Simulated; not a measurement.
# CrSe, r2SCAN: a self-consistent calculation at fixed positions

Program: an electronic-structure code (development build), plane waves with its own PAW datasets. The cell is a known structure type with other elements put in, at an estimated volume. It was generated, and needn't be a real material.

## Input

Lengths are in Å, energies in eV and positions fractional. Keys for the starting density, mixing and convergence are left out.

```yaml
crystal:
  lattice:
    - [0.0, 2.663226, 2.663226]
    - [2.663226, 0.0, 2.663226]
    - [2.663226, 2.663226, 0.0]
  atoms:
    - { symbol: Cr, position: [0.0, 0.0, 0.0] }
    - { symbol: Se, position: [0.5, 0.5, 0.5] }
kpoints:
  mp_grid: { grid: [6, 6, 6], shift: [0.0, 0.0, 0.0] }
magnetization:
  spin_polarized: false
scf:
  occupations: { method: fermi_dirac }
  lower_state_search: "off"
hamiltonian:
  pseudopotentials: { kind: paw }
  xc: r2scan
basis:
  ecutwfc: 500
```

## Result

- Free energy: -8859.5203 eV per cell, -4429.7602 eV per atom (its zero depends on the PAW datasets)
- Energy extrapolated to zero smearing: -8859.4021 eV per cell
- Valence electrons: 30
- k-points at the start of the run: 16
- Spin: not polarised

Electrons near each atom are the smooth valence density's integral over a sphere (radii in Å: Cr 1.40, Se 1.40). The spheres may overlap, only waves up to 11 Å⁻¹ are summed, and the values aren't ionic charges.

| Atom | Electrons |
|---|---|
| Cr 1 | 13.02 |
| Se 2 | 15.20 |

Long-wave Fourier components of the smooth valence density, as the integral over the cell of the density times exp(-iG·r), in electrons:

| h k l | d, Å | Re | Im |
|---|---|---|---|
| 0 0 1 | 3.075 | -1.57 | 0.00 |
| 0 1 0 | 3.075 | -1.57 | 0.00 |
| 1 0 0 | 3.075 | -1.57 | 0.00 |
| 1 1 1 | 3.075 | -1.57 | 0.00 |
| 0 1 1 | 2.663 | 18.6 | 0.00 |
| 1 0 1 | 2.663 | 18.6 | 0.00 |
| 1 1 0 | 2.663 | 18.6 | 0.00 |
| 0 1 -1 | 1.883 | 13.5 | 0.00 |
| 1 0 -1 | 1.883 | 13.5 | 0.00 |
| 1 1 2 | 1.883 | 13.5 | 0.00 |
| 1 2 1 | 1.883 | 13.5 | 0.00 |
| 1 -1 0 | 1.883 | 13.5 | 0.00 |
| 2 1 1 | 1.883 | 13.5 | 0.00 |
| 0 1 2 | 1.606 | -1.02 | 0.00 |

This state isn't known to be the ground state. Spin polarisation was switched off, and a magnetic state may lie much lower.
